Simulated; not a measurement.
# Ni4Ga4O12, PBE +U: a self-consistent calculation at fixed positions

Program: an electronic-structure code (development build), plane waves with its own PAW datasets. The cell is a known structure type with other elements put in, at an estimated volume. It was generated, and needn't be a real material.

## Input

Lengths are in Å, energies in eV and positions fractional. Keys for the starting density, mixing and convergence are left out.

```yaml
crystal:
  lattice:
    - [9.39629097, 0.0, 0.0]
    - [-2.34907324, 4.06871955, 0.0]
    - [-2.34907324, 1.35624018, 4.82220404]
  atoms:
    - { symbol: Ni, position: [0.0, 0.0, 0.0] }
    - { symbol: Ni, position: [0.5, 0.0, 0.0] }
    - { symbol: Ni, position: [0.25, 0.5, 0.5] }
    - { symbol: Ni, position: [0.75, 0.5, 0.5] }
    - { symbol: Ga, position: [0.125, 0.75, 0.75] }
    - { symbol: Ga, position: [0.625, 0.75, 0.75] }
    - { symbol: Ga, position: [0.375, 0.25, 0.25] }
    - { symbol: Ga, position: [0.875, 0.25, 0.25] }
    - { symbol: O, position: [0.470465, 0.75, 0.75] }
    - { symbol: O, position: [0.970465, 0.75, 0.75] }
    - { symbol: O, position: [0.125, 0.44093, 0.75] }
    - { symbol: O, position: [0.625, 0.44093, 0.75] }
    - { symbol: O, position: [0.279535, 0.05907, 0.75] }
    - { symbol: O, position: [0.779535, 0.05907, 0.75] }
    - { symbol: O, position: [0.029535, 0.25, 0.25] }
    - { symbol: O, position: [0.529535, 0.25, 0.25] }
    - { symbol: O, position: [0.375, 0.55907, 0.25] }
    - { symbol: O, position: [0.875, 0.55907, 0.25] }
    - { symbol: O, position: [0.220465, 0.94093, 0.25] }
    - { symbol: O, position: [0.720465, 0.94093, 0.25] }
kpoints:
  mp_grid: { grid: [3, 5, 4], shift: [0.5, 0.5, 0.0] }
magnetization:
  spin_polarized: true
scf:
  occupations: { method: fermi_dirac }
hamiltonian:
  pseudopotentials: { kind: paw }
  xc: pbe
  hubbard:
    projectors: all-electron-ortho-atomic
    sites: [{ species: Ni, l: d, u_eff: 6.67 }]
basis:
  ecutwfc: 420
```

## Result

- Free energy: -45249.9388 eV per cell, -2262.4969 eV per atom (its zero depends on the PAW datasets)
- Energy extrapolated to zero smearing: -45249.8075 eV per cell
- Valence electrons: 196
- k-points at the start of the run: 31
- Spin: collinear
- Total spin moment of the cell: about 4.3 μB

Electrons near each atom are the smooth valence density's integral over a sphere (radii in Å: Ni 1.38, Ga 1.40, O 0.95). The spheres may overlap, only waves up to 11 Å⁻¹ are summed, and the values aren't ionic charges. The spin moments are the program's own, from other spheres that don't overlap.

| Atom | Electrons | Spin moment, μB |
|---|---|---|
| Ni 1 | 17.90 | 1.56 |
| Ni 2 | 17.90 | 1.56 |
| Ni 3 | 17.90 | 1.56 |
| Ni 4 | 17.90 | 1.56 |
| Ga 5 | 17.84 | -0.06 |
| Ga 6 | 17.84 | -0.06 |
| Ga 7 | 17.84 | -0.06 |
| Ga 8 | 17.84 | -0.06 |
| O 9 | 6.05 | -0.12 |
| O 10 | 6.05 | -0.12 |
| O 11 | 6.05 | -0.12 |
| O 12 | 6.05 | -0.12 |
| O 13 | 6.05 | -0.12 |
| O 14 | 6.05 | -0.12 |
| O 15 | 6.05 | -0.12 |
| O 16 | 6.05 | -0.12 |
| O 17 | 6.05 | -0.12 |
| O 18 | 6.05 | -0.12 |
| O 19 | 6.05 | -0.12 |
| O 20 | 6.05 | -0.12 |

Long-wave Fourier components of the smooth valence density, as its integral over the cell times exp(-iG·r), in electrons:

| h k l | d, Å | Re | Im |
|---|---|---|---|
| 0 1 1 | 3.546 | 13.2 | 0.00 |
| 2 -1 0 | 3.546 | 13.2 | 0.00 |
| 2 0 -1 | 3.546 | 13.2 | 0.00 |
| 0 1 -1 | 2.703 | 89.5 | 0.00 |
| 2 -1 -2 | 2.703 | 89.4 | 0.00 |
| 2 0 1 | 2.703 | 89.4 | 0.00 |
| 0 0 2 | 2.411 | -29.7 | 0.00 |
| 2 -2 -1 | 2.349 | 56.2 | 0.00 |
| 2 1 0 | 2.349 | 56.2 | 0.00 |
| 4 -1 -1 | 2.349 | 56.2 | 0.00 |
| 2 -2 0 | 2.112 | -33.6 | 0.00 |
| 2 -2 -2 | 2.112 | 33.5 | 0.00 |
| 2 1 -1 | 2.112 | 33.5 | 0.00 |
| 4 -1 -2 | 2.112 | -33.5 | 0.00 |

This state isn't known to be the ground state.
